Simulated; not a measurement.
# NSH, PBE: a self-consistent calculation at fixed positions

Program: an electronic-structure code (development build), plane waves with its own PAW datasets. The system is an isolated atom, molecule or cluster in a periodic box.

## Input

Lengths are in Å, energies in eV and positions fractional. Keys for the starting density, mixing and convergence are left out.

```yaml
crystal:
  lattice:
    - [10.836426, 0.0, 0.0]
    - [0.0, 12.206862, 0.0]
    - [0.0, 0.0, 11.323819]
  atoms:
    - { symbol: "N", position: [0.522781811, 0.501022718, 0.4671002] }
    - { symbol: S, position: [0.477218189, 0.576358005, 0.543321975] }
    - { symbol: H, position: [0.477672555, 0.423641995, 0.456678025] }
kpoints:
  mp_grid: { grid: [1, 1, 1], shift: [0.0, 0.0, 0.0] }
magnetization:
  spin_polarized: false
scf:
  occupations: { method: fermi_dirac, width: 0.0269 }
  lower_state_search: "off"
hamiltonian:
  pseudopotentials: { kind: paw }
  xc: pbe
basis:
  ecutwfc: 420
```

## Result

- Free energy: -1298.2505 eV per cell, -432.7502 eV per atom (its zero depends on the PAW datasets)
- Energy extrapolated to zero smearing: -1298.2498 eV per cell
- Valence electrons: 12
- k-points at the start of the run: 1
- Spin: not polarised

Electrons near each atom are the smooth valence density's integral over a sphere (radii in Å: N 1.02, S 1.32, H 0.66). The spheres may overlap, only waves up to 11 Å⁻¹ are summed, and the values aren't ionic charges.

| Atom | Electrons |
|---|---|
| N 1 | 5.50 |
| S 2 | 6.50 |
| H 3 | 0.87 |

Long-wave Fourier components of the smooth valence density, as its integral over the cell times exp(-iG·r), in electrons:

| h k l | d, Å | Re | Im |
|---|---|---|---|
| 0 1 0 | 12.207 | -10.8 | 2.29 |
| 0 0 1 | 11.324 | -11.1 | 0.25 |
| 1 0 0 | 10.836 | -11.2 | -0.15 |
| 0 1 1 | 8.302 | 9.24 | -2.14 |
| 0 1 -1 | 8.302 | 10.8 | -2.01 |
| 1 1 0 | 8.104 | 10.4 | -2.05 |
| 1 -1 0 | 8.104 | 9.86 | 2.16 |
| 1 0 1 | 7.829 | 10.8 | -0.08 |
| 1 0 -1 | 7.829 | 10.0 | 0.27 |
| 1 1 1 | 6.590 | -9.30 | 2.00 |
| 1 1 -1 | 6.590 | -9.94 | 1.78 |
| 1 -1 1 | 6.590 | -10.2 | -2.02 |
| 1 -1 -1 | 6.590 | -8.08 | -1.82 |
| 0 2 0 | 6.103 | 7.88 | -3.40 |

This state isn't known to be the ground state.
